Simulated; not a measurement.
# NaScTe2, r2SCAN: a self-consistent calculation at fixed positions

Program: an electronic-structure code (development build), plane waves with its own PAW datasets. The cell is a known structure type with other elements put in, at an estimated volume, with no exact symmetry. It was generated, and needn't be a real material.

## Input

Lengths are in Å, energies in eV and positions fractional. Keys for the starting density, mixing and convergence are left out.

```yaml
crystal:
  lattice:
    - [4.14252389, -0.00840343, -0.03180083]
    - [-2.07853958, 3.59605135, -0.02439199]
    - [-2.13027027, 1.11870327, 7.441271]
  atoms:
    - { symbol: Na, position: [0.981514, 0.950563, 0.044627] }
    - { symbol: Sc, position: [0.558245, 0.526083, 0.484468] }
    - { symbol: Te, position: [0.219059, 0.748636, 0.738504] }
    - { symbol: Te, position: [0.760965, 0.246339, 0.252526] }
kpoints:
  mp_grid: { grid: [5, 5, 3], shift: [0.0, 0.5, 0.0] }
magnetization:
  spin_polarized: false
scf:
  occupations: { method: gaussian, width: 0.2483 }
  lower_state_search: "off"
hamiltonian:
  pseudopotentials: { kind: paw }
  xc: r2scan
basis:
  ecutwfc: 500
```

## Result

- Free energy: -17623.9653 eV per cell, -4405.9913 eV per atom (its zero depends on the PAW datasets)
- Energy extrapolated to zero smearing: -17623.9652 eV per cell
- Valence electrons: 52
- k-points at the start of the run: 38
- Spin: not polarised

Electrons near each atom are the smooth valence density's integral over a sphere (radii in Å: Na 1.40, Sc 1.40, Te 1.40). The spheres may overlap, only waves up to 11 Å⁻¹ are summed, and the values aren't ionic charges.

| Atom | Electrons |
|---|---|
| Na 1 | 8.35 |
| Sc 2 | 9.35 |
| Te 3 | 14.20 |
| Te 4 | 14.33 |

Long-wave Fourier components of the smooth valence density, as its integral over the cell times exp(-iG·r), in electrons:

| h k l | d, Å | Re | Im |
|---|---|---|---|
| 0 0 1 | 7.437 | -2.93 | -3.25 |
| 0 0 2 | 3.718 | -8.99 | -3.70 |
| 0 1 0 | 3.558 | -0.11 | 3.31 |
| 1 -1 -1 | 3.550 | -1.77 | 2.65 |
| 1 0 0 | 3.523 | 3.27 | 3.56 |
| 1 0 -1 | 3.435 | -8.39 | -1.14 |
| 1 -1 0 | 3.420 | -7.19 | -3.75 |
| 0 1 1 | 3.396 | -7.06 | -1.19 |
| 0 1 -1 | 3.051 | 30.7 | 1.85 |
| 1 -1 -2 | 3.025 | 31.0 | -0.23 |
| 1 0 1 | 2.981 | 30.8 | -1.05 |
| 1 0 -2 | 2.827 | -0.72 | 7.26 |
| 1 -1 1 | 2.796 | 3.14 | -2.05 |
| 0 1 2 | 2.768 | 1.86 | -1.63 |

This state isn't known to be the ground state.
